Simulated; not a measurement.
# MoBi, r2SCAN: a self-consistent calculation at fixed positions

Program: an electronic-structure code (development build), plane waves with its own PAW datasets. The cell is a known structure type with other elements put in, at an estimated volume. It was generated, and needn't be a real material.

## Input

Lengths are in Å, energies in eV and positions fractional. Keys for the starting density, mixing and convergence are left out.

```yaml
crystal:
  lattice:
    - [0.0, 2.953071, 2.953071]
    - [2.953071, 0.0, 2.953071]
    - [2.953071, 2.953071, 0.0]
  atoms:
    - { symbol: Mo, position: [0.0, 0.0, 0.0] }
    - { symbol: Bi, position: [0.5, 0.5, 0.5] }
kpoints:
  mp_grid: { grid: [5, 5, 5], shift: [0.0, 0.0, 0.0] }
magnetization:
  spin_polarized: false
scf:
  occupations: { method: fermi_dirac }
  lower_state_search: "off"
hamiltonian:
  pseudopotentials: { kind: paw }
  xc: r2scan
basis:
  ecutwfc: 500
```

## Result

- Free energy: -17375.9086 eV per cell, -8687.9543 eV per atom (its zero depends on the PAW datasets)
- Energy extrapolated to zero smearing: -17375.8295 eV per cell
- Valence electrons: 29
- k-points at the start of the run: 10
- Spin: not polarised

Electrons near each atom are the smooth valence density's integral over a sphere (radii in Å: Mo 1.40, Bi 1.40). The spheres may overlap, only waves up to 11 Å⁻¹ are summed, and the values aren't ionic charges.

| Atom | Electrons |
|---|---|
| Mo 1 | 12.36 |
| Bi 2 | 12.96 |

Long-wave Fourier components of the smooth valence density, as its integral over the cell times exp(-iG·r), in electrons:

| h k l | d, Å | Re | Im |
|---|---|---|---|
| 0 0 1 | 3.410 | -0.29 | 0.00 |
| 0 1 0 | 3.410 | -0.29 | 0.00 |
| 1 0 0 | 3.410 | -0.29 | 0.00 |
| 1 1 1 | 3.410 | -0.29 | 0.00 |
| 0 1 1 | 2.953 | 15.3 | 0.00 |
| 1 0 1 | 2.953 | 15.3 | 0.00 |
| 1 1 0 | 2.953 | 15.3 | 0.00 |
| 0 1 -1 | 2.088 | 9.46 | 0.00 |
| 1 0 -1 | 2.088 | 9.46 | 0.00 |
| 1 1 2 | 2.088 | 9.46 | 0.00 |
| 1 2 1 | 2.088 | 9.46 | 0.00 |
| 1 -1 0 | 2.088 | 9.46 | 0.00 |
| 2 1 1 | 2.088 | 9.46 | 0.00 |
| 0 1 2 | 1.781 | 0.09 | 0.00 |

This state isn't known to be the ground state.
